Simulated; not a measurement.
# F6Cr2, r2SCAN: a self-consistent calculation at fixed positions

Program: an electronic-structure code (development build), plane waves with its own PAW datasets. The cell is a known structure type with other elements put in, at an estimated volume. It was generated, and needn't be a real material.

## Input

Lengths are in Å, energies in eV and positions fractional. Keys for the starting density, mixing and convergence are left out.

```yaml
crystal:
  lattice:
    - [5.38980412, 0.0, 0.0]
    - [-2.69490156, 4.66770801, 0.0]
    - [-2.69490156, 1.55589897, 4.51055158]
  atoms:
    - { symbol: F, position: [0.8103, 0.75, 0.75] }
    - { symbol: F, position: [0.25, 0.3103, 0.75] }
    - { symbol: F, position: [0.6897, 0.1897, 0.75] }
    - { symbol: F, position: [0.1897, 0.25, 0.25] }
    - { symbol: F, position: [0.75, 0.6897, 0.25] }
    - { symbol: F, position: [0.3103, 0.8103, 0.25] }
    - { symbol: Cr, position: [0.0, 0.0, 0.0], spin: 3.0 }
    - { symbol: Cr, position: [0.5, 0.5, 0.5], spin: -3.0 }
kpoints:
  mp_grid: { grid: [4, 4, 4], shift: [0.0, 0.0, 0.5] }
magnetization:
  spin_polarized: true
scf:
  occupations: { method: fermi_dirac }
hamiltonian:
  pseudopotentials: { kind: paw }
  xc: r2scan
basis:
  ecutwfc: 500
```

## Result

- Free energy: -11631.0310 eV per cell, -1453.8789 eV per atom (its zero depends on the PAW datasets)
- Energy extrapolated to zero smearing: -11631.0310 eV per cell
- Valence electrons: 70
- k-points at the start of the run: 12
- Spin: collinear
- Total spin moment of the cell: about 0.0 μB

Electrons near each atom are the smooth valence density's integral over a sphere (radii in Å: F 0.96, Cr 1.40). The spheres may overlap, only waves up to 11 Å⁻¹ are summed, and the values aren't ionic charges. The spin moments are the program's own, from other spheres that don't overlap.

| Atom | Electrons | Spin moment, μB |
|---|---|---|
| F 1 | 6.76 | 0.00 |
| F 2 | 6.76 | 0.00 |
| F 3 | 6.76 | 0.00 |
| F 4 | 6.76 | 0.00 |
| F 5 | 6.76 | 0.00 |
| F 6 | 6.76 | 0.00 |
| Cr 7 | 13.75 | 2.43 |
| Cr 8 | 13.75 | -2.43 |

Long-wave Fourier components of the smooth valence density, as its integral over the cell times exp(-iG·r), in electrons:

| h k l | d, Å | Re | Im |
|---|---|---|---|
| 0 1 1 | 3.842 | 31.1 | 0.00 |
| 1 0 -1 | 3.842 | 31.1 | 0.00 |
| 1 -1 0 | 3.842 | 31.1 | 0.00 |
| 0 1 -1 | 2.739 | 8.27 | 0.00 |
| 1 -1 -2 | 2.739 | 8.27 | 0.00 |
| 1 0 1 | 2.739 | 8.27 | 0.00 |
| 1 -2 -1 | 2.695 | 5.38 | 0.00 |
| 2 -1 -1 | 2.695 | 5.38 | 0.00 |
| 1 1 0 | 2.695 | 5.38 | 0.00 |
| 1 -2 -2 | 2.313 | 13.1 | 0.00 |
| 2 -1 -2 | 2.313 | -13.1 | 0.00 |
| 1 1 1 | 2.313 | -13.1 | 0.00 |
| 1 1 -1 | 2.313 | 13.1 | 0.00 |
| 1 -2 0 | 2.313 | -13.1 | 0.00 |

This state isn't known to be the ground state.
